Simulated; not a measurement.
# Cu4F8, PBE +U: a self-consistent calculation at fixed positions

Program: an electronic-structure code (development build), plane waves with its own PAW datasets. The cell matches entry 9009094 of the Crystallography Open Database, at 0.993 times its volume per atom.

## Input

Lengths are in Å, energies in eV and positions fractional. Keys for the starting density, mixing and convergence are left out.

```yaml
crystal:
  lattice:
    - [4.19515262, 0.0, 3.29029289]
    - [0.0, 4.53003603, 0.0]
    - [4.96469997, 0.0, -3.29029289]
  atoms:
    - { symbol: Cu, position: [0.0, 0.0, 0.0], spin: 1.0 }
    - { symbol: Cu, position: [0.5, 0.0, 0.5], spin: -1.0 }
    - { symbol: Cu, position: [0.0, 0.5, 0.5], spin: 1.0 }
    - { symbol: Cu, position: [0.5, 0.5, 0.0], spin: -1.0 }
    - { symbol: F, position: [0.172, 0.3, 0.128] }
    - { symbol: F, position: [0.672, 0.3, 0.628] }
    - { symbol: F, position: [0.328, 0.8, 0.872] }
    - { symbol: F, position: [0.828, 0.8, 0.372] }
    - { symbol: F, position: [0.328, 0.7, 0.372] }
    - { symbol: F, position: [0.828, 0.7, 0.872] }
    - { symbol: F, position: [0.172, 0.2, 0.628] }
    - { symbol: F, position: [0.672, 0.2, 0.128] }
kpoints:
  mp_grid: { grid: [4, 4, 3], shift: [0.5, 0.5, 0.5] }
magnetization:
  spin_polarized: true
scf:
  occupations: { method: fermi_dirac }
hamiltonian:
  pseudopotentials: { kind: paw }
  xc: pbe
  hubbard:
    projectors: all-electron-ortho-atomic
    sites: [{ species: Cu, l: d, u_eff: 5.87 }]
basis:
  ecutwfc: 420
```

## Result

- Free energy: -32960.2293 eV per cell, -2746.6858 eV per atom (its zero depends on the PAW datasets)
- Energy extrapolated to zero smearing: -32960.2293 eV per cell
- Valence electrons: 132
- k-points at the start of the run: 12
- Spin: collinear
- Total spin moment of the cell: about 0.0 μB

Electrons near each atom are the smooth valence density's integral over a sphere (radii in Å: Cu 1.40, F 0.96). The spheres may overlap, only waves up to 11 Å⁻¹ are summed, and the values aren't ionic charges. The spin moments are the program's own, from other spheres that don't overlap.

| Atom | Electrons | Spin moment, μB |
|---|---|---|
| Cu 1 | 18.89 | 0.78 |
| Cu 2 | 18.89 | -0.78 |
| Cu 3 | 18.89 | 0.78 |
| Cu 4 | 18.89 | -0.78 |
| F 5 | 6.74 | 0.00 |
| F 6 | 6.74 | 0.00 |
| F 7 | 6.74 | 0.00 |
| F 8 | 6.74 | 0.00 |
| F 9 | 6.74 | 0.00 |
| F 10 | 6.74 | 0.00 |
| F 11 | 6.74 | 0.00 |
| F 12 | 6.74 | 0.00 |

Long-wave Fourier components of the smooth valence density, as its integral over the cell times exp(-iG·r), in electrons:

| h k l | d, Å | Re | Im |
|---|---|---|---|
| 1 1 1 | 3.210 | 63.2 | 0.00 |
| 1 -1 1 | 3.210 | 63.2 | 0.00 |
| 0 0 2 | 2.826 | 54.2 | 0.00 |
| 1 1 -1 | 2.662 | 42.2 | 0.00 |
| 1 -1 -1 | 2.662 | 42.2 | 0.00 |
| 2 0 0 | 2.530 | 31.1 | 0.00 |
| 0 1 2 | 2.398 | -35.8 | 0.00 |
| 0 1 -2 | 2.398 | 35.8 | 0.00 |
| 2 0 2 | 2.275 | 20.6 | 0.00 |
| 0 2 0 | 2.265 | 20.6 | 0.00 |
| 2 1 0 | 2.209 | -27.9 | 0.00 |
| 2 -1 0 | 2.209 | 27.9 | 0.00 |
| 2 1 2 | 2.033 | 18.3 | 0.00 |
| 2 -1 2 | 2.033 | -18.3 | 0.00 |

This state isn't known to be the ground state.
